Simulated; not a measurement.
# Pt6Cu2, r2SCAN: a self-consistent calculation at fixed positions

Program: an electronic-structure code (development build), plane waves with its own PAW datasets. The cell is a slab in vacuum. It was generated, and needn't be a real material.

## Input

Lengths are in Å, energies in eV and positions fractional. Keys for the starting density, mixing and convergence are left out.

```yaml
crystal:
  lattice:
    - [6.519929, 0.0, 0.0]
    - [0.435382, -6.578367, 0.0]
    - [0.0, 0.0, 17.470241]
  atoms:
    - { symbol: Pt, position: [0.836573, 0.179456, 0.182583] }
    - { symbol: Pt, position: [0.832145, 0.677455, 0.201417] }
    - { symbol: Pt, position: [0.610893, 0.900456, 0.066913] }
    - { symbol: Pt, position: [0.370614, 0.190781, 0.202129] }
    - { symbol: Pt, position: [0.127958, 0.375306, 0.059988] }
    - { symbol: Cu, position: [0.137643, 0.869607, 0.065535] }
    - { symbol: Cu, position: [0.349766, 0.711113, 0.199161] }
    - { symbol: Pt, position: [0.590149, 0.399507, 0.055101] }
kpoints:
  mp_grid: { grid: [3, 3, 1], shift: [0.0, 0.0, 0.0] }
magnetization:
  spin_polarized: false
scf:
  occupations: { method: fermi_dirac }
  lower_state_search: "off"
hamiltonian:
  pseudopotentials: { kind: paw }
  xc: r2scan
basis:
  ecutwfc: 500
```

## Result

- Free energy: -88462.6297 eV per cell, -11057.8287 eV per atom (its zero depends on the PAW datasets)
- Energy extrapolated to zero smearing: -88462.2964 eV per cell
- Valence electrons: 146
- k-points at the start of the run: 5
- Spin: not polarised

Electrons near each atom are the smooth valence density's integral over a sphere (radii in Å: Pt 1.40, Cu 1.40). The spheres may overlap, only waves up to 11 Å⁻¹ are summed, and the values aren't ionic charges.

| Atom | Electrons |
|---|---|
| Pt 1 | 16.47 |
| Pt 2 | 16.48 |
| Pt 3 | 16.49 |
| Pt 4 | 16.48 |
| Pt 5 | 16.48 |
| Cu 6 | 17.82 |
| Cu 7 | 17.83 |
| Pt 8 | 16.47 |

Long-wave Fourier components of the smooth valence density, as its integral over the cell times exp(-iG·r), in electrons:

| h k l | d, Å | Re | Im |
|---|---|---|---|
| 0 0 1 | 17.470 | 90.3 | -95.1 |
| 0 0 2 | 8.735 | -4.63 | -91.2 |
| 0 1 0 | 6.578 | 2.16 | 3.69 |
| 1 0 0 | 6.506 | -8.47 | -4.45 |
| 0 1 1 | 6.156 | 5.65 | -2.14 |
| 0 1 -1 | 6.156 | -2.99 | 3.06 |
| 1 0 1 | 6.097 | -5.31 | 2.33 |
| 1 0 -1 | 6.097 | -2.19 | -9.99 |
| 0 0 3 | 5.823 | -29.0 | -25.3 |
| 0 1 2 | 5.255 | 1.27 | -8.36 |
| 0 1 -2 | 5.255 | -3.52 | 0.18 |
| 1 0 2 | 5.218 | 1.04 | -0.07 |
| 1 0 -2 | 5.218 | 5.03 | -6.45 |
| 1 1 0 | 4.786 | 4.28 | 0.13 |

This state isn't known to be the ground state.
